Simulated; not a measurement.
# Cs2Zr2Cu2Se6, a composed functional: a self-consistent calculation at fixed positions

Program: an electronic-structure code (development build), plane waves with its own PAW datasets. The cell is strained, with displaced atoms. It was generated, and needn't be a real material.

## Input

Lengths are in Å, energies in eV and positions fractional. Keys for the starting density, mixing and convergence are left out.

```yaml
crystal:
  lattice:
    - [3.746392, 0.054564, 0.010448]
    - [1.762467, -7.819648, 0.008301]
    - [-0.027345, 0.003968, -10.374611]
  atoms:
    - { symbol: Cs, position: [0.734514, 0.508423, 0.758049] }
    - { symbol: Cs, position: [0.276621, 0.477701, 0.240839] }
    - { symbol: Zr, position: [0.996309, 0.005514, 0.992777] }
    - { symbol: Zr, position: [0.997284, 0.023496, 0.495244] }
    - { symbol: Cu, position: [0.466572, 0.082926, 0.747829] }
    - { symbol: Cu, position: [0.50771, 0.939753, 0.247605] }
    - { symbol: Se, position: [0.393273, 0.2314, 0.938774] }
    - { symbol: Se, position: [0.60366, 0.76737, 0.4553] }
    - { symbol: Se, position: [0.603846, 0.767685, 0.055298] }
    - { symbol: Se, position: [0.399262, 0.232922, 0.538756] }
    - { symbol: Se, position: [0.086345, 0.889657, 0.752594] }
    - { symbol: Se, position: [0.912301, 0.120108, 0.242716] }
kpoints:
  mp_grid: { grid: [5, 3, 2], shift: [0.0, 0.0, 0.5] }
magnetization:
  spin_polarized: false
scf:
  occupations: { method: fermi_dirac }
  lower_state_search: "off"
hamiltonian:
  pseudopotentials: { kind: paw }
  xc: { exchange: r2scan, correlation: pbe }
basis:
  ecutwfc: 500
```

## Result

- Free energy: -65902.9072 eV per cell, -5491.9089 eV per atom (its zero depends on the PAW datasets)
- Energy extrapolated to zero smearing: -65902.8963 eV per cell
- Valence electrons: 176
- k-points at the start of the run: 15
- Spin: not polarised

Electrons near each atom are the smooth valence density's integral over a sphere (radii in Å: Cs 1.40, Zr 1.40, Cu 1.40, Se 1.40). The spheres may overlap, only waves up to 11 Å⁻¹ are summed, and the values aren't ionic charges.

| Atom | Electrons |
|---|---|
| Cs 1 | 6.72 |
| Cs 2 | 6.72 |
| Zr 3 | 9.92 |
| Zr 4 | 9.92 |
| Cu 5 | 18.81 |
| Cu 6 | 18.74 |
| Se 7 | 15.32 |
| Se 8 | 15.12 |
| Se 9 | 15.20 |
| Se 10 | 15.33 |
| Se 11 | 15.29 |
| Se 12 | 15.34 |

Long-wave Fourier components of the smooth valence density, as its integral over the cell times exp(-iG·r), in electrons:

| h k l | d, Å | Re | Im |
|---|---|---|---|
| 0 0 1 | 10.374 | 0.85 | 0.14 |
| 0 1 0 | 7.845 | 67.9 | -5.46 |
| 0 1 -1 | 6.260 | -12.5 | 1.63 |
| 0 1 1 | 6.254 | 12.8 | 0.92 |
| 0 0 2 | 5.187 | -11.2 | 1.18 |
| 0 1 -2 | 4.329 | -21.9 | 1.75 |
| 0 1 2 | 4.325 | -15.4 | 2.02 |
| 0 2 0 | 3.922 | -3.14 | -5.05 |
| 0 2 -1 | 3.670 | -3.30 | 3.23 |
| 0 2 1 | 3.668 | 6.65 | -0.20 |
| 1 0 0 | 3.667 | -36.2 | -2.11 |
| 1 1 0 | 3.619 | -25.3 | -1.96 |
| 1 0 -1 | 3.463 | -16.2 | -0.69 |
| 0 0 3 | 3.458 | -9.55 | -0.12 |

This state isn't known to be the ground state.
